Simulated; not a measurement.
# Pb4Se4, a composed functional: a self-consistent calculation at fixed positions

Program: an electronic-structure code (development build), plane waves with its own PAW datasets. The cell is strained, with displaced atoms. It was generated, and needn't be a real material.

## Input

Lengths are in Å, energies in eV and positions fractional. Keys for the starting density, mixing and convergence are left out.

```yaml
crystal:
  lattice:
    - [-5.97246, 0.072786, 0.071248]
    - [-0.071248, 0.314679, 6.418274]
    - [2.877821, 6.426337, 3.488192]
  atoms:
    - { symbol: Pb, position: [0.951118, 0.02181, 0.994596] }
    - { symbol: Pb, position: [0.478175, 0.511356, 0.00567] }
    - { symbol: Pb, position: [0.740706, 0.793741, 0.457286] }
    - { symbol: Pb, position: [0.226279, 0.291175, 0.477752] }
    - { symbol: Se, position: [0.736938, 0.204119, 0.519535] }
    - { symbol: Se, position: [0.2436, 0.747374, 0.511521] }
    - { symbol: Se, position: [0.997226, 0.536662, 0.973735] }
    - { symbol: Se, position: [0.510202, 0.994241, 0.992429] }
kpoints:
  mp_grid: { grid: [4, 4, 3], shift: [0.5, 0.5, 0.5] }
magnetization:
  spin_polarized: false
scf:
  occupations: { method: fermi_dirac }
  lower_state_search: "off"
hamiltonian:
  pseudopotentials: { kind: paw }
  xc: { exchange: slater, correlation: none }
basis:
  ecutwfc: 420
```

## Result

- Free energy: -66672.8135 eV per cell, -8334.1017 eV per atom (its zero depends on the PAW datasets)
- Energy extrapolated to zero smearing: -66672.8080 eV per cell
- Valence electrons: 120
- k-points at the start of the run: 24
- Spin: not polarised

Electrons near each atom are the smooth valence density's integral over a sphere (radii in Å: Pb 1.40, Se 1.40). The spheres may overlap, only waves up to 11 Å⁻¹ are summed, and the values aren't ionic charges.

| Atom | Electrons |
|---|---|
| Pb 1 | 11.91 |
| Pb 2 | 11.86 |
| Pb 3 | 11.88 |
| Pb 4 | 11.83 |
| Se 5 | 14.88 |
| Se 6 | 14.86 |
| Se 7 | 14.87 |
| Se 8 | 14.93 |

Long-wave Fourier components of the smooth valence density, as its integral over the cell times exp(-iG·r), in electrons:

| h k l | d, Å | Re | Im |
|---|---|---|---|
| 0 0 1 | 6.281 | 0.45 | 1.14 |
| 0 1 1 | 5.939 | -1.91 | 1.91 |
| 0 1 0 | 5.484 | 4.21 | 3.55 |
| 1 0 0 | 5.439 | 0.05 | 3.04 |
| 1 0 -1 | 5.347 | -1.39 | 1.00 |
| 1 1 0 | 4.411 | -0.49 | 14.2 |
| 1 -1 -1 | 4.318 | -0.62 | 4.06 |
| 1 1 1 | 3.761 | -13.2 | 0.34 |
| 0 1 2 | 3.672 | -0.01 | 0.64 |
| 1 -1 -2 | 3.645 | -14.1 | 5.85 |
| 1 -1 0 | 3.477 | -14.9 | 12.0 |
| 1 1 -1 | 3.475 | -12.4 | -5.92 |
| 1 0 1 | 3.464 | -0.41 | 4.40 |
| 1 0 -2 | 3.393 | 0.68 | -2.74 |

This state isn't known to be the ground state.
